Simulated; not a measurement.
# Pb3Nd, PBE: a self-consistent calculation at fixed positions

Program: an electronic-structure code (development build), plane waves with its own PAW datasets. The cell is a crystal's, with a point defect. It was generated, and needn't be a real material.

## Input

Lengths are in Å, energies in eV and positions fractional. Keys for the starting density, mixing and convergence are left out.

```yaml
crystal:
  lattice:
    - [4.929517, 0.001223, -0.024323]
    - [0.001223, 4.837084, 0.035287]
    - [-0.024323, 0.035287, 4.753801]
  atoms:
    - { symbol: Pb, position: [0.987001, 0.030246, 0.977253] }
    - { symbol: Pb, position: [0.989376, 0.5008, 0.504929] }
    - { symbol: Nd, position: [0.487436, 0.983707, 0.526595] }
    - { symbol: Pb, position: [0.469163, 0.504273, 0.952432] }
kpoints:
  mp_grid: { grid: [4, 4, 4], shift: [0.5, 0.0, 0.0] }
magnetization:
  spin_polarized: false
scf:
  occupations: { method: fermi_dirac }
  lower_state_search: "off"
hamiltonian:
  pseudopotentials: { kind: paw }
  xc: pbe
basis:
  ecutwfc: 420
```

## Result

- Free energy: -43049.8912 eV per cell, -10762.4728 eV per atom (its zero depends on the PAW datasets)
- Energy extrapolated to zero smearing: -43049.6004 eV per cell
- Valence electrons: 56
- k-points at the start of the run: 32
- Spin: not polarised

Electrons near each atom are the smooth valence density's integral over a sphere (radii in Å: Pb 1.40, Nd 1.40). The spheres may overlap, only waves up to 11 Å⁻¹ are summed, and the values aren't ionic charges.

| Atom | Electrons |
|---|---|
| Pb 1 | 12.08 |
| Pb 2 | 12.08 |
| Nd 3 | 11.58 |
| Pb 4 | 12.11 |

Long-wave Fourier components of the smooth valence density, as the integral over the cell of the density times exp(-iG·r), in electrons:

| h k l | d, Å | Re | Im |
|---|---|---|---|
| 1 0 0 | 4.929 | 0.79 | -1.28 |
| 0 1 0 | 4.837 | -0.88 | -0.64 |
| 0 0 1 | 4.753 | 0.23 | 6.64 |
| 1 1 0 | 3.453 | 0.92 | -1.42 |
| 1 -1 0 | 3.451 | 0.44 | 3.73 |
| 1 0 -1 | 3.439 | -1.11 | 1.45 |
| 0 1 1 | 3.415 | 1.25 | -2.45 |
| 1 0 1 | 3.405 | -0.20 | -3.13 |
| 0 1 -1 | 3.365 | 1.24 | -1.88 |
| 1 -1 -1 | 2.816 | 26.7 | 1.94 |
| 1 1 1 | 2.799 | 25.9 | 3.63 |
| 1 1 -1 | 2.789 | 25.9 | 0.06 |
| 1 -1 1 | 2.770 | 24.7 | 5.28 |
| 2 0 0 | 2.465 | 21.9 | 4.76 |

This state isn't known to be the ground state. Spin polarisation was switched off, and a magnetic state may lie much lower.
